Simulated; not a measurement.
# GdBi2O4I, PBE: a self-consistent calculation at fixed positions

Program: an electronic-structure code (development build), plane waves with its own PAW datasets. The cell matches entry 1526543 of the Crystallography Open Database, at 1.028 times its volume per atom.

## Input

Lengths are in Å, energies in eV and positions fractional. Keys for the starting density, mixing and convergence are left out.

```yaml
crystal:
  lattice:
    - [3.961822, 0.0, 0.0]
    - [0.0, 3.961822, 0.0]
    - [0.0, 0.0, 9.666131]
  atoms:
    - { symbol: Gd, position: [0.0, 0.0, 0.0] }
    - { symbol: Bi, position: [0.5, 0.5, 0.7396] }
    - { symbol: Bi, position: [0.5, 0.5, 0.2604] }
    - { symbol: O, position: [0.5, 0.0, 0.856] }
    - { symbol: O, position: [0.0, 0.5, 0.856] }
    - { symbol: O, position: [0.5, 0.0, 0.144] }
    - { symbol: O, position: [0.0, 0.5, 0.144] }
    - { symbol: I, position: [0.0, 0.0, 0.5] }
kpoints:
  mp_grid: { grid: [5, 5, 2], shift: [0.5, 0.5, 0.5] }
magnetization:
  spin_polarized: false
scf:
  occupations: { method: fermi_dirac, width: 0.0107 }
  lower_state_search: "off"
hamiltonian:
  pseudopotentials: { kind: paw }
  xc: pbe
basis:
  ecutwfc: 420
```

## Result

- Free energy: -43905.0564 eV per cell, -5488.1321 eV per atom (its zero depends on the PAW datasets)
- Energy extrapolated to zero smearing: -43905.0509 eV per cell
- Valence electrons: 89
- k-points at the start of the run: 6
- Spin: not polarised

Electrons near each atom are the smooth valence density's integral over a sphere (radii in Å: Gd 1.40, Bi 1.40, O 0.95, I 1.40). The spheres may overlap, only waves up to 11 Å⁻¹ are summed, and the values aren't ionic charges.

| Atom | Electrons |
|---|---|
| Gd 1 | 15.82 |
| Bi 2 | 12.66 |
| Bi 3 | 12.66 |
| O 4 | 5.65 |
| O 5 | 5.65 |
| O 6 | 5.65 |
| O 7 | 5.65 |
| I 8 | 15.11 |

Long-wave Fourier components of the smooth valence density, as its integral over the cell times exp(-iG·r), in electrons:

| h k l | d, Å | Re | Im |
|---|---|---|---|
| 0 0 1 | 9.666 | 13.5 | 0.00 |
| 0 0 2 | 4.833 | 0.41 | 0.00 |
| 0 1 0 | 3.962 | 5.41 | 0.00 |
| 1 0 0 | 3.962 | 5.41 | 0.00 |
| 0 1 1 | 3.666 | 1.76 | 0.00 |
| 0 1 -1 | 3.666 | 1.76 | 0.00 |
| 1 0 1 | 3.666 | 1.76 | 0.00 |
| 1 0 -1 | 3.666 | 1.76 | 0.00 |
| 0 0 3 | 3.222 | -13.5 | 0.00 |
| 0 1 2 | 3.064 | 36.9 | 0.00 |
| 0 1 -2 | 3.064 | 36.9 | 0.00 |
| 1 0 2 | 3.064 | 36.9 | 0.00 |
| 1 0 -2 | 3.064 | 36.9 | 0.00 |
| 1 1 0 | 2.801 | 16.6 | 0.00 |

A later search on this cell and these settings reached a state 2.3 meV per atom lower, so the state above isn't the ground state.
